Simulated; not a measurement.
# Si2Pt2Th, r2SCAN: a self-consistent calculation at fixed positions

Program: an electronic-structure code (development build), plane waves with its own PAW datasets. The cell is strained, with displaced atoms. It was generated, and needn't be a real material.

## Input

Lengths are in Å, energies in eV and positions fractional. Keys for the starting density, mixing and convergence are left out.

```yaml
crystal:
  lattice:
    - [-0.012044, 4.287434, 0.026397]
    - [4.241451, -0.012044, -0.017795]
    - [2.135162, 2.107345, -4.898086]
  atoms:
    - { symbol: Si, position: [0.445746, 0.438488, 0.228705] }
    - { symbol: Si, position: [0.643206, 0.634286, 0.748027] }
    - { symbol: Pt, position: [0.769176, 0.197408, 0.506709] }
    - { symbol: Pt, position: [0.236743, 0.741856, 0.44518] }
    - { symbol: Th, position: [0.939941, 0.028646, 0.962012] }
kpoints:
  mp_grid: { grid: [5, 5, 4], shift: [0.5, 0.0, 0.5] }
magnetization:
  spin_polarized: false
scf:
  occupations: { method: gaussian, width: 0.0218 }
  lower_state_search: "off"
hamiltonian:
  pseudopotentials: { kind: paw }
  xc: r2scan
basis:
  ecutwfc: 500
```

## Result

- Free energy: -39599.7000 eV per cell, -7919.9400 eV per atom (its zero depends on the PAW datasets)
- Energy extrapolated to zero smearing: -39599.6996 eV per cell
- Valence electrons: 56
- k-points at the start of the run: 50
- Spin: not polarised

Electrons near each atom are the smooth valence density's integral over a sphere (radii in Å: Si 1.40, Pt 1.40, Th 1.40). The spheres may overlap, only waves up to 11 Å⁻¹ are summed, and the values aren't ionic charges.

| Atom | Electrons |
|---|---|
| Si 1 | 4.24 |
| Si 2 | 4.02 |
| Pt 3 | 17.39 |
| Pt 4 | 17.41 |
| Th 5 | 8.61 |

Long-wave Fourier components of the smooth valence density, as its integral over the cell times exp(-iG·r), in electrons:

| h k l | d, Å | Re | Im |
|---|---|---|---|
| 0 0 1 | 4.902 | -21.0 | -2.56 |
| 1 0 0 | 3.946 | 5.18 | 3.12 |
| 1 0 1 | 3.910 | -5.28 | 2.97 |
| 0 1 1 | 3.905 | 4.89 | 1.20 |
| 0 1 0 | 3.881 | 6.35 | 0.37 |
| 1 -1 0 | 3.024 | -15.4 | 6.44 |
| 1 1 1 | 3.007 | -15.2 | -6.30 |
| 1 0 -1 | 2.615 | 5.09 | -0.13 |
| 0 1 2 | 2.599 | -0.65 | -1.51 |
| 1 -1 -1 | 2.590 | 20.1 | -5.83 |
| 1 0 2 | 2.584 | 11.0 | 4.30 |
| 0 1 -1 | 2.578 | -3.19 | -1.50 |
| 1 1 0 | 2.566 | 21.0 | 3.52 |
| 1 1 2 | 2.560 | 17.0 | 9.66 |

This state isn't known to be the ground state.
